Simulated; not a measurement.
# VPt3, a composed functional: a self-consistent calculation at fixed positions

Program: an electronic-structure code (development build), plane waves with its own PAW datasets. The cell matches entry 2311011 of the Crystallography Open Database, at 1.000 times its volume per atom.

## Input

Lengths are in Å, energies in eV and positions fractional. Keys for the starting density, mixing and convergence are left out.

```yaml
crystal:
  lattice:
    - [0.0, 3.861115, 0.0]
    - [3.861115, 0.0, 0.0]
    - [1.930557, 1.930557, -3.912116]
  atoms:
    - { symbol: V, position: [0.0, 0.0, 0.0], spin: 2.0 }
    - { symbol: Pt, position: [0.5, 0.5, 0.0] }
    - { symbol: Pt, position: [0.75, 0.25, 0.5] }
    - { symbol: Pt, position: [0.25, 0.75, 0.5] }
kpoints:
  mp_grid: { grid: [5, 5, 5], shift: [0, 0, 0] }
magnetization:
  spin_polarized: true
scf:
  occupations: { method: fermi_dirac }
hamiltonian:
  pseudopotentials: { kind: paw }
  xc:
    exchange: pbe
    correlation: pbe
    exx: { coeff: 0.472, omega: 0.206 }
basis:
  ecutwfc: 420
```

## Result

- Free energy: -40494.7130 eV per cell, -10123.6782 eV per atom (its zero depends on the PAW datasets)
- Energy extrapolated to zero smearing: -40494.6871 eV per cell
- Valence electrons: 67
- k-points at the start of the run: 18
- Spin: collinear
- Total spin moment of the cell: about 1.3 μB

Electrons near each atom are the smooth valence density's integral over a sphere (radii in Å: V 1.40, Pt 1.40). The spheres may overlap, only waves up to 11 Å⁻¹ are summed, and the values aren't ionic charges. The spin moments are the program's own, from other spheres that don't overlap.

| Atom | Electrons | Spin moment, μB |
|---|---|---|
| V 1 | 12.11 | 2.04 |
| Pt 2 | 17.25 | -0.42 |
| Pt 3 | 17.26 | -0.33 |
| Pt 4 | 17.26 | -0.33 |

Long-wave Fourier components of the smooth valence density, as its integral over the cell times exp(-iG·r), in electrons:

| h k l | d, Å | Re | Im |
|---|---|---|---|
| 0 0 1 | 3.912 | -3.59 | 0.00 |
| 0 1 1 | 3.462 | -3.17 | 0.00 |
| 1 0 1 | 3.462 | -3.17 | 0.00 |
| 0 1 0 | 3.462 | -3.17 | 0.00 |
| 1 0 0 | 3.462 | -3.17 | 0.00 |
| 1 1 1 | 2.730 | -2.20 | 0.00 |
| 1 -1 0 | 2.730 | -2.20 | 0.00 |
| 1 1 0 | 2.239 | 29.3 | 0.00 |
| 1 1 2 | 2.239 | 29.3 | 0.00 |
| 1 -1 1 | 2.239 | 29.3 | 0.00 |
| 1 -1 -1 | 2.239 | 29.3 | 0.00 |
| 0 1 2 | 2.161 | -1.16 | 0.00 |
| 0 1 -1 | 2.161 | -1.16 | 0.00 |
| 1 0 2 | 2.161 | -1.16 | 0.00 |

This state isn't known to be the ground state.
